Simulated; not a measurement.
# F6BaPb, LDA: a self-consistent calculation at fixed positions

Program: an electronic-structure code (development build), plane waves with its own PAW datasets. The cell is strained, with displaced atoms. It was generated, and needn't be a real material.

## Input

Lengths are in Å, energies in eV and positions fractional. Keys for the starting density, mixing and convergence are left out.

```yaml
crystal:
  lattice:
    - [4.802796, -0.085826, 0.025783]
    - [-0.656383, 4.812667, -0.076432]
    - [-0.534298, -0.710704, 4.682559]
  atoms:
    - { symbol: F, position: [0.28313, 0.275996, 0.859469] }
    - { symbol: F, position: [0.86759, 0.284715, 0.328559] }
    - { symbol: F, position: [0.286642, 0.819629, 0.245709] }
    - { symbol: F, position: [0.742153, 0.73464, 0.145239] }
    - { symbol: F, position: [0.715266, 0.133149, 0.72464] }
    - { symbol: F, position: [0.124198, 0.743645, 0.741574] }
    - { symbol: Ba, position: [0.525664, 0.464782, 0.488478] }
    - { symbol: Pb, position: [0.986324, 0.048722, 0.996123] }
kpoints:
  mp_grid: { grid: [4, 4, 4], shift: [0.0, 0.5, 0.5] }
magnetization:
  spin_polarized: false
scf:
  occupations: { method: gaussian, width: 0.2499 }
  lower_state_search: "off"
hamiltonian:
  pseudopotentials: { kind: paw }
  xc: lda
basis:
  ecutwfc: 420
```

## Result

- Free energy: -22145.9754 eV per cell, -2768.2469 eV per atom (its zero depends on the PAW datasets)
- Energy extrapolated to zero smearing: -22145.9754 eV per cell
- Valence electrons: 66
- k-points at the start of the run: 32
- Spin: not polarised

Electrons near each atom are the smooth valence density's integral over a sphere (radii in Å: F 0.96, Ba 1.40, Pb 1.40). The spheres may overlap, only waves up to 11 Å⁻¹ are summed, and the values aren't ionic charges.

| Atom | Electrons |
|---|---|
| F 1 | 6.77 |
| F 2 | 6.78 |
| F 3 | 6.64 |
| F 4 | 6.71 |
| F 5 | 6.81 |
| F 6 | 6.70 |
| Ba 7 | 7.54 |
| Pb 8 | 12.83 |

Long-wave Fourier components of the smooth valence density, as the integral over the cell of the density times exp(-iG·r), in electrons:

| h k l | d, Å | Re | Im |
|---|---|---|---|
| 0 1 0 | 4.734 | 7.46 | -2.95 |
| 1 0 0 | 4.707 | 8.48 | 2.10 |
| 0 0 1 | 4.674 | 7.82 | 0.29 |
| 1 -1 0 | 3.666 | 3.68 | 1.56 |
| 0 1 -1 | 3.643 | 3.92 | -0.90 |
| 1 0 -1 | 3.555 | 4.33 | -3.57 |
| 1 0 1 | 3.120 | 14.0 | -2.20 |
| 1 1 0 | 3.084 | 15.0 | 0.43 |
| 0 1 1 | 3.079 | 17.3 | 3.77 |
| 1 -1 1 | 2.925 | 15.5 | 2.84 |
| 1 -1 -1 | 2.846 | 11.1 | 1.39 |
| 1 1 -1 | 2.840 | 12.7 | 0.05 |
| 1 1 1 | 2.372 | -19.1 | 0.29 |
| 0 2 0 | 2.367 | -14.9 | -1.29 |

This state isn't known to be the ground state.
